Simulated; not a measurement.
# Mo6Rb2Te6, r2SCAN: a self-consistent calculation at fixed positions

Program: an electronic-structure code (development build), plane waves with its own PAW datasets. The cell is a known structure type with other elements put in, then strained and with its atoms displaced. It was generated, and needn't be a real material.

## Input

Lengths are in Å, energies in eV and positions fractional. Keys for the starting density, mixing and convergence are left out.

```yaml
crystal:
  lattice:
    - [9.609726, 0.03018, 0.014481]
    - [-4.778726, 8.232911, -0.075918]
    - [0.00704, -0.038549, 4.649099]
  atoms:
    - { symbol: Mo, position: [0.179644, 0.133322, 0.239479] }
    - { symbol: Mo, position: [0.036271, 0.177272, 0.75675] }
    - { symbol: Mo, position: [0.861103, 0.036357, 0.239841] }
    - { symbol: Mo, position: [0.833974, 0.866131, 0.751253] }
    - { symbol: Mo, position: [0.955986, 0.82244, 0.262079] }
    - { symbol: Mo, position: [0.139871, 0.954968, 0.748267] }
    - { symbol: Rb, position: [0.669951, 0.350156, 0.252623] }
    - { symbol: Rb, position: [0.338556, 0.665895, 0.743569] }
    - { symbol: Te, position: [0.071951, 0.365849, 0.250796] }
    - { symbol: Te, position: [0.707788, 0.078452, 0.749942] }
    - { symbol: Te, position: [0.640796, 0.707608, 0.247582] }
    - { symbol: Te, position: [0.930087, 0.632594, 0.744107] }
    - { symbol: Te, position: [0.298276, 0.919893, 0.24321] }
    - { symbol: Te, position: [0.365888, 0.297352, 0.736947] }
kpoints:
  mp_grid: { grid: [2, 3, 4], shift: [0.5, 0.0, 0.0] }
magnetization:
  spin_polarized: false
scf:
  occupations: { method: fermi_dirac }
  lower_state_search: "off"
hamiltonian:
  pseudopotentials: { kind: paw }
  xc: r2scan
basis:
  ecutwfc: 500
```

## Result

- Free energy: -78338.1563 eV per cell, -5595.5826 eV per atom (its zero depends on the PAW datasets)
- Energy extrapolated to zero smearing: -78338.1056 eV per cell
- Valence electrons: 198
- k-points at the start of the run: 12
- Spin: not polarised

Electrons near each atom are the smooth valence density's integral over a sphere (radii in Å: Mo 1.40, Rb 1.40, Te 1.40). The spheres may overlap, only waves up to 11 Å⁻¹ are summed, and the values aren't ionic charges.

| Atom | Electrons |
|---|---|
| Mo 1 | 12.77 |
| Mo 2 | 12.81 |
| Mo 3 | 12.85 |
| Mo 4 | 12.89 |
| Mo 5 | 12.89 |
| Mo 6 | 12.81 |
| Rb 7 | 7.49 |
| Rb 8 | 7.49 |
| Te 9 | 14.27 |
| Te 10 | 14.25 |
| Te 11 | 14.32 |
| Te 12 | 14.30 |
| Te 13 | 14.24 |
| Te 14 | 14.26 |

Long-wave Fourier components of the smooth valence density, as its integral over the cell times exp(-iG·r), in electrons:

| h k l | d, Å | Re | Im |
|---|---|---|---|
| 1 0 0 | 8.326 | 44.5 | 0.64 |
| 1 -1 0 | 8.280 | 43.2 | -0.76 |
| 0 1 0 | 8.247 | 42.6 | 1.31 |
| 2 -1 0 | 4.805 | -4.64 | 1.74 |
| 1 1 0 | 4.785 | -4.64 | 0.36 |
| 1 -2 0 | 4.759 | -7.84 | 0.63 |
| 0 0 1 | 4.649 | -0.16 | 0.02 |
| 2 0 0 | 4.163 | -11.4 | 2.89 |
| 2 -2 0 | 4.140 | -9.16 | -0.98 |
| 0 2 0 | 4.123 | -10.8 | 2.13 |
| 0 1 -1 | 4.079 | -2.80 | -0.77 |
| 1 -1 1 | 4.073 | 3.43 | 0.94 |
| 1 0 -1 | 4.069 | 2.87 | -0.67 |
| 1 0 1 | 4.049 | -1.96 | 0.80 |

This state isn't known to be the ground state.
